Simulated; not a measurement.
# Sr4Pr8, a composed functional: a self-consistent calculation at fixed positions

Program: an electronic-structure code (development build), plane waves with its own PAW datasets. The cell is a known structure type with other elements put in, at an estimated volume. It was generated, and needn't be a real material.

## Input

Lengths are in Å, energies in eV and positions fractional. Keys for the starting density, mixing and convergence are left out.

```yaml
crystal:
  lattice:
    - [8.118452, 0.0, 0.0]
    - [0.0, 4.922633, 0.0]
    - [0.0, 0.0, 9.320712]
  atoms:
    - { symbol: Sr, position: [0.2607, 0.25, 0.8895] }
    - { symbol: Sr, position: [0.2393, 0.75, 0.3895] }
    - { symbol: Sr, position: [0.7607, 0.25, 0.6105] }
    - { symbol: Sr, position: [0.7393, 0.75, 0.1105] }
    - { symbol: Pr, position: [0.63, 0.25, 0.92] }
    - { symbol: Pr, position: [0.87, 0.75, 0.42] }
    - { symbol: Pr, position: [0.13, 0.25, 0.58] }
    - { symbol: Pr, position: [0.37, 0.75, 0.08] }
    - { symbol: Pr, position: [0.05, 0.25, 0.17] }
    - { symbol: Pr, position: [0.45, 0.75, 0.67] }
    - { symbol: Pr, position: [0.55, 0.25, 0.33] }
    - { symbol: Pr, position: [0.95, 0.75, 0.83] }
kpoints:
  mp_grid: { grid: [3, 4, 2], shift: [0.0, 0.0, 0.5] }
magnetization:
  spin_polarized: false
scf:
  occupations: { method: gaussian, width: 0.0772 }
  lower_state_search: "off"
hamiltonian:
  pseudopotentials: { kind: paw }
  xc: { exchange: rpw86, correlation: lda }
basis:
  ecutwfc: 420
```

## Result

- Free energy: -70967.8814 eV per cell, -5913.9901 eV per atom (its zero depends on the PAW datasets)
- Energy extrapolated to zero smearing: -70967.7280 eV per cell
- Valence electrons: 144
- k-points at the start of the run: 6
- Spin: not polarised

Electrons near each atom are the smooth valence density's integral over a sphere (radii in Å: Sr 1.40, Pr 1.40). The spheres may overlap, only waves up to 11 Å⁻¹ are summed, and the values aren't ionic charges.

| Atom | Electrons |
|---|---|
| Sr 1 | 8.41 |
| Sr 2 | 8.41 |
| Sr 3 | 8.41 |
| Sr 4 | 8.41 |
| Pr 5 | 10.67 |
| Pr 6 | 10.67 |
| Pr 7 | 10.67 |
| Pr 8 | 10.67 |
| Pr 9 | 10.51 |
| Pr 10 | 10.51 |
| Pr 11 | 10.51 |
| Pr 12 | 10.51 |

Long-wave Fourier components of the smooth valence density, as its integral over the cell times exp(-iG·r), in electrons:

| h k l | d, Å | Re | Im |
|---|---|---|---|
| 1 0 1 | 6.122 | -7.63 | 0.00 |
| 1 0 -1 | 6.122 | -7.63 | 0.00 |
| 0 0 2 | 4.660 | 5.06 | 0.00 |
| 0 1 1 | 4.353 | 3.66 | 0.00 |
| 0 1 -1 | 4.353 | -3.66 | 0.00 |
| 2 0 0 | 4.059 | -1.08 | 0.00 |
| 1 0 2 | 4.042 | -3.27 | 0.00 |
| 1 0 -2 | 4.042 | 3.27 | 0.00 |
| 1 1 1 | 3.836 | -3.52 | 0.00 |
| 1 1 -1 | 3.836 | -3.52 | 0.00 |
| 1 -1 1 | 3.836 | 3.52 | 0.00 |
| 1 -1 -1 | 3.836 | 3.52 | 0.00 |
| 2 0 1 | 3.722 | -2.94 | 0.00 |
| 2 0 -1 | 3.722 | 2.94 | 0.00 |

This state isn't known to be the ground state.
